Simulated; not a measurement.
# La2Cu2Si2, PBE: a self-consistent calculation at fixed positions

Program: an electronic-structure code (development build), plane waves with its own PAW datasets. The cell is strained, with displaced atoms. It was generated, and needn't be a real material.

## Input

Lengths are in Å, energies in eV and positions fractional. Keys for the starting density, mixing and convergence are left out.

```yaml
crystal:
  lattice:
    - [4.291124, -0.043552, 0.013364]
    - [-2.18328, 3.765749, -8.0e-05]
    - [0.025551, 0.014575, 7.888609]
  atoms:
    - { symbol: La, position: [0.971343, 0.044203, 0.010486] }
    - { symbol: La, position: [0.010195, 0.993085, 0.515253] }
    - { symbol: Cu, position: [0.247828, 0.62928, 0.269154] }
    - { symbol: Cu, position: [0.650371, 0.328553, 0.77781] }
    - { symbol: Si, position: [0.362981, 0.623219, 0.780835] }
    - { symbol: Si, position: [0.607873, 0.387148, 0.289975] }
kpoints:
  mp_grid: { grid: [5, 5, 3], shift: [0.5, 0.0, 0.5] }
magnetization:
  spin_polarized: false
scf:
  occupations: { method: fermi_dirac }
  lower_state_search: "off"
hamiltonian:
  pseudopotentials: { kind: paw }
  xc: pbe
basis:
  ecutwfc: 420
```

## Result

- Free energy: -27024.7143 eV per cell, -4504.1191 eV per atom (its zero depends on the PAW datasets)
- Energy extrapolated to zero smearing: -27024.6820 eV per cell
- Valence electrons: 68
- k-points at the start of the run: 38
- Spin: not polarised

Electrons near each atom are the smooth valence density's integral over a sphere (radii in Å: La 1.40, Cu 1.40, Si 1.40). The spheres may overlap, only waves up to 11 Å⁻¹ are summed, and the values aren't ionic charges.

| Atom | Electrons |
|---|---|
| La 1 | 8.26 |
| La 2 | 8.28 |
| Cu 3 | 18.68 |
| Cu 4 | 18.70 |
| Si 5 | 3.53 |
| Si 6 | 3.44 |

Long-wave Fourier components of the smooth valence density, as the integral over the cell of the density times exp(-iG·r), in electrons:

| h k l | d, Å | Re | Im |
|---|---|---|---|
| 0 0 1 | 7.888 | 0.81 | 0.17 |
| 0 0 2 | 3.944 | -22.8 | 9.26 |
| 1 -1 0 | 3.755 | -7.81 | -1.63 |
| 0 1 0 | 3.743 | -10.4 | -3.67 |
| 1 0 0 | 3.690 | -0.89 | -2.63 |
| 1 -1 1 | 3.396 | 20.7 | 4.15 |
| 0 1 1 | 3.387 | 22.1 | -1.21 |
| 1 -1 -1 | 3.386 | -21.4 | -4.69 |
| 0 1 -1 | 3.377 | -22.3 | -8.22 |
| 1 0 1 | 3.352 | -26.8 | -4.06 |
| 1 0 -1 | 3.333 | 23.7 | 13.3 |
| 1 -1 2 | 2.725 | 24.0 | -1.82 |
| 0 1 2 | 2.720 | 24.6 | -5.22 |
| 1 -1 -2 | 2.715 | 19.4 | 9.09 |

This state isn't known to be the ground state.
